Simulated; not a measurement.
# B4Ru2, PBE: a self-consistent calculation at fixed positions

Program: an electronic-structure code (development build), plane waves with its own PAW datasets. The cell is strained, with displaced atoms. It was generated, and needn't be a real material.

## Input

Lengths are in Å, energies in eV and positions fractional. Keys for the starting density, mixing and convergence are left out.

```yaml
crystal:
  lattice:
    - [4.582231, -0.021599, -0.002781]
    - [-0.013322, 2.802041, -0.000151]
    - [-0.002422, -0.000213, 3.99389]
  atoms:
    - { symbol: B, position: [0.042469, 0.186476, 0.622743] }
    - { symbol: B, position: [0.449427, 0.234378, 0.648176] }
    - { symbol: B, position: [0.601143, 0.680129, 0.319657] }
    - { symbol: B, position: [0.923101, 0.777853, 0.359849] }
    - { symbol: Ru, position: [0.224617, 0.215774, 0.161996] }
    - { symbol: Ru, position: [0.723577, 0.767899, 0.833599] }
kpoints:
  mp_grid: { grid: [4, 6, 5], shift: [0.5, 0.0, 0.0] }
magnetization:
  spin_polarized: false
scf:
  occupations: { method: fermi_dirac }
  lower_state_search: "off"
hamiltonian:
  pseudopotentials: { kind: paw }
  xc: pbe
basis:
  ecutwfc: 420
```

## Result

- Free energy: -12380.6530 eV per cell, -2063.4422 eV per atom (its zero depends on the PAW datasets)
- Energy extrapolated to zero smearing: -12380.6276 eV per cell
- Valence electrons: 44
- k-points at the start of the run: 60
- Spin: not polarised

Electrons near each atom are the smooth valence density's integral over a sphere (radii in Å: B 1.15, Ru 1.40). The spheres may overlap, only waves up to 11 Å⁻¹ are summed, and the values aren't ionic charges.

| Atom | Electrons |
|---|---|
| B 1 | 3.53 |
| B 2 | 3.42 |
| B 3 | 3.56 |
| B 4 | 3.93 |
| Ru 5 | 15.85 |
| Ru 6 | 16.18 |

Long-wave Fourier components of the smooth valence density, as its integral over the cell times exp(-iG·r), in electrons:

| h k l | d, Å | Re | Im |
|---|---|---|---|
| 1 0 0 | 4.582 | 0.15 | 1.01 |
| 0 0 1 | 3.994 | 7.53 | -0.21 |
| 1 0 -1 | 3.013 | 14.0 | 2.33 |
| 1 0 1 | 3.009 | -15.0 | -3.29 |
| 0 1 0 | 2.802 | 3.30 | 0.23 |
| 1 -1 0 | 2.401 | 17.0 | 1.18 |
| 1 1 0 | 2.380 | -15.1 | -3.18 |
| 0 1 -1 | 2.294 | 10.5 | 0.16 |
| 0 1 1 | 2.294 | -8.63 | -0.04 |
| 2 0 0 | 2.291 | -11.4 | -4.58 |
| 1 -1 -1 | 2.058 | 6.84 | 1.42 |
| 1 -1 1 | 2.057 | 3.40 | 0.25 |
| 1 1 -1 | 2.045 | -3.93 | -1.07 |
| 1 1 1 | 2.044 | -7.31 | -1.60 |

This state isn't known to be the ground state.
